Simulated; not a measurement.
# LaS2Rb, r2SCAN: a self-consistent calculation at fixed positions

Program: an electronic-structure code (development build), plane waves with its own PAW datasets. The cell is strained, with displaced atoms. It was generated, and needn't be a real material.

## Input

Lengths are in Å, energies in eV and positions fractional. Keys for the starting density, mixing and convergence are left out.

```yaml
crystal:
  lattice:
    - [4.306863, -0.024321, -0.002452]
    - [-2.174494, 3.756823, 0.005667]
    - [-2.164815, 1.269505, 7.679491]
  atoms:
    - { symbol: La, position: [0.479968, 0.488601, 0.513715] }
    - { symbol: S, position: [0.297178, 0.844219, 0.716725] }
    - { symbol: S, position: [0.785299, 0.249215, 0.284295] }
    - { symbol: Rb, position: [0.958622, 0.995982, 0.022058] }
kpoints:
  mp_grid: { grid: [5, 5, 3], shift: [0.5, 0.0, 0.5] }
magnetization:
  spin_polarized: false
scf:
  occupations: { method: fermi_dirac }
  lower_state_search: "off"
hamiltonian:
  pseudopotentials: { kind: paw }
  xc: r2scan
basis:
  ecutwfc: 500
```

## Result

- Free energy: -11362.6014 eV per cell, -2840.6504 eV per atom (its zero depends on the PAW datasets)
- Energy extrapolated to zero smearing: -11362.6014 eV per cell
- Valence electrons: 32
- k-points at the start of the run: 38
- Spin: not polarised

Electrons near each atom are the smooth valence density's integral over a sphere (radii in Å: La 1.40, S 1.32, Rb 1.40). The spheres may overlap, only waves up to 11 Å⁻¹ are summed, and the values aren't ionic charges.

| Atom | Electrons |
|---|---|
| La 1 | 8.11 |
| S 2 | 5.38 |
| S 3 | 5.34 |
| Rb 4 | 7.50 |

Long-wave Fourier components of the smooth valence density, as its integral over the cell times exp(-iG·r), in electrons:

| h k l | d, Å | Re | Im |
|---|---|---|---|
| 0 0 1 | 7.677 | -3.65 | -0.32 |
| 0 0 2 | 3.838 | 3.78 | -2.39 |
| 1 -1 -1 | 3.704 | -0.75 | 1.14 |
| 0 1 0 | 3.695 | 2.05 | -0.91 |
| 1 0 0 | 3.668 | -0.45 | 0.72 |
| 1 -1 0 | 3.565 | 3.29 | 1.22 |
| 0 1 1 | 3.563 | 3.48 | 1.43 |
| 1 0 -1 | 3.536 | 3.12 | 4.75 |
| 1 -1 -2 | 3.146 | 13.9 | 3.36 |
| 0 1 -1 | 3.136 | 13.4 | -0.10 |
| 1 0 1 | 3.122 | 14.2 | -0.81 |
| 0 1 2 | 2.909 | 0.77 | -0.84 |
| 1 -1 1 | 2.906 | 2.57 | 0.59 |
| 1 0 -2 | 2.892 | 2.04 | 0.32 |

This state isn't known to be the ground state.
